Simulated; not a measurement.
# BaOs2Se2, LDA with spin-orbit coupling: a self-consistent calculation at fixed positions

Program: an electronic-structure code (development build), plane waves with its own PAW datasets. The cell is a known structure type with other elements put in, at an estimated volume. It was generated, and needn't be a real material.

## Input

Lengths are in Å, energies in eV and positions fractional. Keys for the starting density, mixing and convergence are left out.

```yaml
crystal:
  lattice:
    - [4.421878, 0.0, 0.0]
    - [-2.210939, 3.829461, 0.0]
    - [0.0, 0.0, 7.252848]
  atoms:
    - { symbol: Ba, position: [0.0, 0.0, 0.0] }
    - { symbol: Os, position: [0.3333, 0.6667, 0.6225] }
    - { symbol: Os, position: [0.6667, 0.3333, 0.3775] }
    - { symbol: Se, position: [0.3333, 0.6667, 0.2529] }
    - { symbol: Se, position: [0.6667, 0.3333, 0.7471] }
kpoints:
  mp_grid: { grid: [5, 5, 3], shift: [0.0, 0.0, 0.5] }
magnetization:
  noncollinear: true
  spin_orbit: true
scf:
  occupations: { method: fermi_dirac, width: 0.0735 }
hamiltonian:
  pseudopotentials: { kind: paw_fr }
  xc: lda
basis:
  ecutwfc: 420
```

## Result

- Free energy: -38842.0614 eV per cell, -7768.4123 eV per atom (its zero depends on the PAW datasets)
- Energy extrapolated to zero smearing: -38842.0082 eV per cell
- Valence electrons: 74
- k-points at the start of the run: 24
- Spin: spinor wavefunctions, with every site's spin moment under 0.01 μB

Electrons near each atom are the smooth valence density's integral over a sphere (radii in Å: Ba 1.40, Os 1.40, Se 1.40). The spheres may overlap, only waves up to 11 Å⁻¹ are summed, and the values aren't ionic charges.

| Atom | Electrons |
|---|---|
| Ba 1 | 7.47 |
| Os 2 | 14.46 |
| Os 3 | 14.46 |
| Se 4 | 15.08 |
| Se 5 | 15.08 |

Long-wave Fourier components of the smooth valence density, as its integral over the cell times exp(-iG·r), in electrons:

| h k l | d, Å | Re | Im |
|---|---|---|---|
| 0 0 1 | 7.253 | -13.2 | 0.00 |
| 0 1 0 | 3.829 | -18.5 | 0.00 |
| 1 0 0 | 3.829 | -18.5 | 0.00 |
| 1 -1 0 | 3.829 | -18.5 | 0.00 |
| 0 0 2 | 3.626 | -18.8 | 0.00 |
| 0 1 1 | 3.386 | 19.5 | 0.00 |
| 0 1 -1 | 3.386 | 3.69 | 0.00 |
| 1 0 1 | 3.386 | 3.69 | 0.00 |
| 1 0 -1 | 3.386 | 19.5 | 0.00 |
| 1 -1 1 | 3.386 | 19.5 | 0.00 |
| 1 -1 -1 | 3.386 | 3.70 | 0.00 |
| 0 1 2 | 2.633 | 25.2 | 0.00 |
| 0 1 -2 | 2.633 | -0.63 | 0.00 |
| 1 0 2 | 2.633 | -0.63 | 0.00 |

This state isn't known to be the ground state.
